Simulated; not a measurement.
# MnCaP2Li2, PBE: a self-consistent calculation at fixed positions

Program: an electronic-structure code (development build), plane waves with its own PAW datasets. The cell is a crystal's, with a point defect. It was generated, and needn't be a real material.

## Input

Lengths are in Å, energies in eV and positions fractional. Keys for the starting density, mixing and convergence are left out.

```yaml
crystal:
  lattice:
    - [4.380413, -0.116798, 0.053803]
    - [-0.116798, 4.318681, 0.008605]
    - [0.077548, 0.012402, 6.076477]
  atoms:
    - { symbol: Mn, position: [0.009247, 0.995744, 0.033066] }
    - { symbol: Ca, position: [0.476386, 0.47241, 0.997404] }
    - { symbol: P, position: [0.950189, 0.502362, 0.754027] }
    - { symbol: P, position: [0.517252, 0.024623, 0.202767] }
    - { symbol: Li, position: [0.013512, 0.041361, 0.476298] }
    - { symbol: Li, position: [0.475752, 0.505278, 0.49207] }
kpoints:
  mp_grid: { grid: [4, 4, 3], shift: [0.0, 0.0, 0.0] }
magnetization:
  spin_polarized: false
scf:
  occupations: { method: fermi_dirac }
  lower_state_search: "off"
hamiltonian:
  pseudopotentials: { kind: paw }
  xc: pbe
basis:
  ecutwfc: 420
```

## Result

- Free energy: -7637.1024 eV per cell, -1272.8504 eV per atom (its zero depends on the PAW datasets)
- Energy extrapolated to zero smearing: -7637.0018 eV per cell
- Valence electrons: 41
- k-points at the start of the run: 26
- Spin: not polarised

Electrons near each atom are the smooth valence density's integral over a sphere (radii in Å: Mn 1.40, Ca 1.40, P 1.39, Li 1.40). The spheres may overlap, only waves up to 11 Å⁻¹ are summed, and the values aren't ionic charges.

| Atom | Electrons |
|---|---|
| Mn 1 | 14.29 |
| Ca 2 | 8.93 |
| P 3 | 4.45 |
| P 4 | 4.72 |
| Li 5 | 2.60 |
| Li 6 | 2.62 |

Long-wave Fourier components of the smooth valence density, as its integral over the cell times exp(-iG·r), in electrons:

| h k l | d, Å | Re | Im |
|---|---|---|---|
| 0 0 1 | 6.075 | 17.9 | -2.95 |
| 1 0 0 | 4.375 | 5.02 | -0.98 |
| 0 1 0 | 4.314 | 5.04 | -1.88 |
| 1 0 1 | 3.593 | 3.37 | 1.14 |
| 0 1 1 | 3.526 | 5.13 | -7.95 |
| 0 1 -1 | 3.509 | 5.93 | 6.91 |
| 1 0 -1 | 3.508 | 4.72 | -3.01 |
| 1 -1 0 | 3.158 | 16.3 | -1.13 |
| 0 0 2 | 3.038 | 15.5 | -4.29 |
| 1 1 0 | 2.992 | 15.8 | 0.99 |
| 1 -1 1 | 2.819 | 11.4 | -3.92 |
| 1 -1 -1 | 2.785 | 10.7 | 0.65 |
| 1 1 1 | 2.707 | 11.2 | -0.46 |
| 1 1 -1 | 2.663 | 9.87 | 4.00 |

This state isn't known to be the ground state.
